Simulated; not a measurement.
# Cr2F4, a composed functional: a self-consistent calculation at fixed positions

Program: an electronic-structure code (development build), plane waves with its own PAW datasets. The cell is a known structure type with other elements put in, at an estimated volume. It was generated, and needn't be a real material.

## Input

Lengths are in Å, energies in eV and positions fractional. Keys for the starting density, mixing and convergence are left out.

```yaml
crystal:
  lattice:
    - [3.298412, 0.0, 0.0]
    - [0.0, 4.55438, 0.0]
    - [0.536827, 0.0, 4.57613]
  atoms:
    - { symbol: Cr, position: [0.0, 0.0, 0.0], spin: 3.0 }
    - { symbol: Cr, position: [0.5, 0.5, 0.5], spin: -3.0 }
    - { symbol: F, position: [0.9607, 0.2968, 0.2951] }
    - { symbol: F, position: [0.5393, 0.7968, 0.2049] }
    - { symbol: F, position: [0.0393, 0.7032, 0.7049] }
    - { symbol: F, position: [0.4607, 0.2032, 0.7951] }
kpoints:
  mp_grid: { grid: [6, 4, 4], shift: [0, 0, 0] }
magnetization:
  spin_polarized: true
scf:
  occupations: { method: fermi_dirac }
hamiltonian:
  pseudopotentials: { kind: paw }
  xc:
    exchange: hjs_pbesol
    correlation: pbesol
    exx: { coeff: 0.341, omega: 0.215 }
basis:
  ecutwfc: 420
```

## Result

- Free energy: -9937.8777 eV per cell, -1656.3130 eV per atom (its zero depends on the PAW datasets)
- Energy extrapolated to zero smearing: -9937.8777 eV per cell
- Valence electrons: 56
- k-points at the start of the run: 52
- Spin: collinear
- Total spin moment of the cell: about 0.0 μB

Electrons near each atom are the smooth valence density's integral over a sphere (radii in Å: Cr 1.40, F 0.96). The spheres may overlap, only waves up to 11 Å⁻¹ are summed, and the values aren't ionic charges. The spin moments are the program's own, from other spheres that don't overlap.

| Atom | Electrons | Spin moment, μB |
|---|---|---|
| Cr 1 | 13.83 | 3.04 |
| Cr 2 | 13.83 | -3.04 |
| F 3 | 6.84 | -0.02 |
| F 4 | 6.84 | 0.02 |
| F 5 | 6.84 | -0.02 |
| F 6 | 6.84 | 0.02 |

Long-wave Fourier components of the smooth valence density, as its integral over the cell times exp(-iG·r), in electrons:

| h k l | d, Å | Re | Im |
|---|---|---|---|
| 0 1 1 | 3.228 | 21.4 | 0.00 |
| 0 1 -1 | 3.228 | 21.4 | 0.00 |
| 1 0 1 | 2.824 | 17.2 | 0.00 |
| 1 1 0 | 2.659 | 11.6 | 0.00 |
| 1 -1 0 | 2.659 | 11.6 | 0.00 |
| 1 0 -1 | 2.528 | 6.77 | 0.00 |
| 1 1 1 | 2.400 | -18.2 | 0.00 |
| 1 -1 1 | 2.400 | 18.2 | 0.00 |
| 0 0 2 | 2.288 | 0.03 | 0.00 |
| 0 2 0 | 2.277 | 0.24 | 0.00 |
| 1 1 -1 | 2.210 | 14.7 | 0.00 |
| 1 -1 -1 | 2.210 | -14.7 | 0.00 |
| 0 1 2 | 2.045 | 8.56 | 0.00 |
| 0 1 -2 | 2.045 | -8.56 | 0.00 |

This state isn't known to be the ground state.
